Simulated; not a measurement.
# S2CrTl, a composed functional: a self-consistent calculation at fixed positions

Program: an electronic-structure code (development build), plane waves with its own PAW datasets. The cell is a known structure type with other elements put in, then strained and with its atoms displaced. It was generated, and needn't be a real material.

## Input

Lengths are in Å, energies in eV and positions fractional. Keys for the starting density, mixing and convergence are left out.

```yaml
crystal:
  lattice:
    - [1.899583, 3.170184, 0.061828]
    - [-1.84754, 3.140137, -0.016625]
    - [-1.723574, 1.083702, 6.73876]
  atoms:
    - { symbol: S, position: [0.227204, 0.504265, 0.761634] }
    - { symbol: Cr, position: [0.886548, 0.27405, 0.583167] }
    - { symbol: S, position: [0.101153, 0.738526, 0.388199] }
    - { symbol: Tl, position: [0.988786, 0.022874, 0.00284] }
kpoints:
  mp_grid: { grid: [6, 6, 3], shift: [0.5, 0.5, 0.0] }
magnetization:
  spin_polarized: false
scf:
  occupations: { method: fermi_dirac, width: 0.0186 }
  lower_state_search: "off"
hamiltonian:
  pseudopotentials: { kind: paw }
  xc:
    exchange: { pbe: { weight: 1.0, kappa: 0.674, mu: 0.2127 } }
    correlation: pbe
basis:
  ecutwfc: 420
```

## Result

- Free energy: -16599.9405 eV per cell, -4149.9851 eV per atom (its zero depends on the PAW datasets)
- Energy extrapolated to zero smearing: -16599.9381 eV per cell
- Valence electrons: 39
- k-points at the start of the run: 54
- Spin: not polarised

Electrons near each atom are the smooth valence density's integral over a sphere (radii in Å: S 1.32, Cr 1.40, Tl 1.40). The spheres may overlap, only waves up to 11 Å⁻¹ are summed, and the values aren't ionic charges.

| Atom | Electrons |
|---|---|
| S 1 | 5.53 |
| Cr 2 | 13.42 |
| S 3 | 5.34 |
| Tl 4 | 11.40 |

Long-wave Fourier components of the smooth valence density, as its integral over the cell times exp(-iG·r), in electrons:

| h k l | d, Å | Re | Im |
|---|---|---|---|
| 0 0 1 | 6.766 | -3.36 | 7.91 |
| 0 0 2 | 3.383 | 10.2 | -5.40 |
| 1 0 0 | 3.224 | 17.6 | 2.31 |
| 0 1 1 | 3.145 | 14.9 | 1.57 |
| 1 1 0 | 3.111 | 13.4 | -3.58 |
| 0 1 0 | 3.075 | 2.68 | -7.69 |
| 1 0 -1 | 3.051 | 0.64 | -6.34 |
| 1 1 1 | 3.024 | 4.35 | 6.10 |
| 1 0 1 | 2.787 | -2.37 | -1.30 |
| 0 1 2 | 2.671 | -2.07 | -4.42 |
| 1 1 -1 | 2.663 | -1.50 | 3.53 |
| 0 1 -1 | 2.548 | 1.39 | 7.35 |
| 1 1 2 | 2.507 | 0.25 | -8.41 |
| 1 0 -2 | 2.482 | 2.66 | 8.69 |

This state isn't known to be the ground state.
